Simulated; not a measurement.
# Ge4Ca2Mn4, a composed functional: a self-consistent calculation at fixed positions

Program: an electronic-structure code (development build), plane waves with its own PAW datasets. The cell is a known structure type with other elements put in, then strained and with its atoms displaced. It was generated, and needn't be a real material.

## Input

Lengths are in Å, energies in eV and positions fractional. Keys for the starting density, mixing and convergence are left out.

```yaml
crystal:
  lattice:
    - [4.093898, 0.004552, 0.004256]
    - [0.004552, 4.099766, -0.00631]
    - [0.010503, -0.015572, 10.108174]
  atoms:
    - { symbol: Ge, position: [0.230417, 0.244698, 0.352255] }
    - { symbol: Ge, position: [0.752385, 0.780545, 0.623729] }
    - { symbol: Ca, position: [0.216198, 0.249272, 0.740519] }
    - { symbol: Ca, position: [0.721357, 0.764582, 0.24151] }
    - { symbol: Mn, position: [0.249732, 0.249102, 0.101658] }
    - { symbol: Mn, position: [0.758665, 0.724131, 0.886612] }
    - { symbol: Ge, position: [0.722453, 0.242402, 0.997685] }
    - { symbol: Ge, position: [0.232468, 0.709184, 0.000785] }
    - { symbol: Mn, position: [0.758021, 0.20629, 0.512838] }
    - { symbol: Mn, position: [0.278004, 0.760047, 0.505969] }
kpoints:
  mp_grid: { grid: [5, 5, 2], shift: [0.5, 0.5, 0.0] }
magnetization:
  spin_polarized: false
scf:
  occupations: { method: fermi_dirac }
  lower_state_search: "off"
hamiltonian:
  pseudopotentials: { kind: paw }
  xc: { exchange: { rpw86: 0.24, b88: 0.76 }, correlation: pbe }
basis:
  ecutwfc: 420
```

## Result

- Free energy: -36528.2516 eV per cell, -3652.8252 eV per atom (its zero depends on the PAW datasets)
- Energy extrapolated to zero smearing: -36527.9812 eV per cell
- Valence electrons: 136
- k-points at the start of the run: 26
- Spin: not polarised

Electrons near each atom are the smooth valence density's integral over a sphere (radii in Å: Ge 1.40, Ca 1.40, Mn 1.40). The spheres may overlap, only waves up to 11 Å⁻¹ are summed, and the values aren't ionic charges.

| Atom | Electrons |
|---|---|
| Ge 1 | 13.06 |
| Ge 2 | 13.61 |
| Ca 3 | 8.56 |
| Ca 4 | 8.57 |
| Mn 5 | 15.12 |
| Mn 6 | 14.89 |
| Ge 7 | 13.51 |
| Ge 8 | 13.54 |
| Mn 9 | 14.82 |
| Mn 10 | 14.63 |

Long-wave Fourier components of the smooth valence density, as its integral over the cell times exp(-iG·r), in electrons:

| h k l | d, Å | Re | Im |
|---|---|---|---|
| 0 0 1 | 10.108 | 2.85 | 1.33 |
| 0 0 2 | 5.054 | 36.9 | -4.72 |
| 0 1 0 | 4.100 | 3.08 | -0.33 |
| 1 0 0 | 4.094 | 0.24 | 0.18 |
| 0 1 -1 | 3.803 | 7.63 | -1.42 |
| 1 0 1 | 3.797 | -18.6 | 0.69 |
| 0 1 1 | 3.795 | -26.3 | -2.21 |
| 1 0 -1 | 3.792 | 19.0 | -3.42 |
| 0 0 3 | 3.369 | 5.89 | 7.06 |
| 0 1 -2 | 3.189 | 2.81 | 5.58 |
| 1 0 2 | 3.184 | -3.51 | 2.95 |
| 0 1 2 | 3.179 | -1.44 | -2.33 |
| 1 0 -2 | 3.178 | -1.35 | -0.26 |
| 1 1 0 | 2.900 | -11.9 | 3.09 |

This state isn't known to be the ground state.
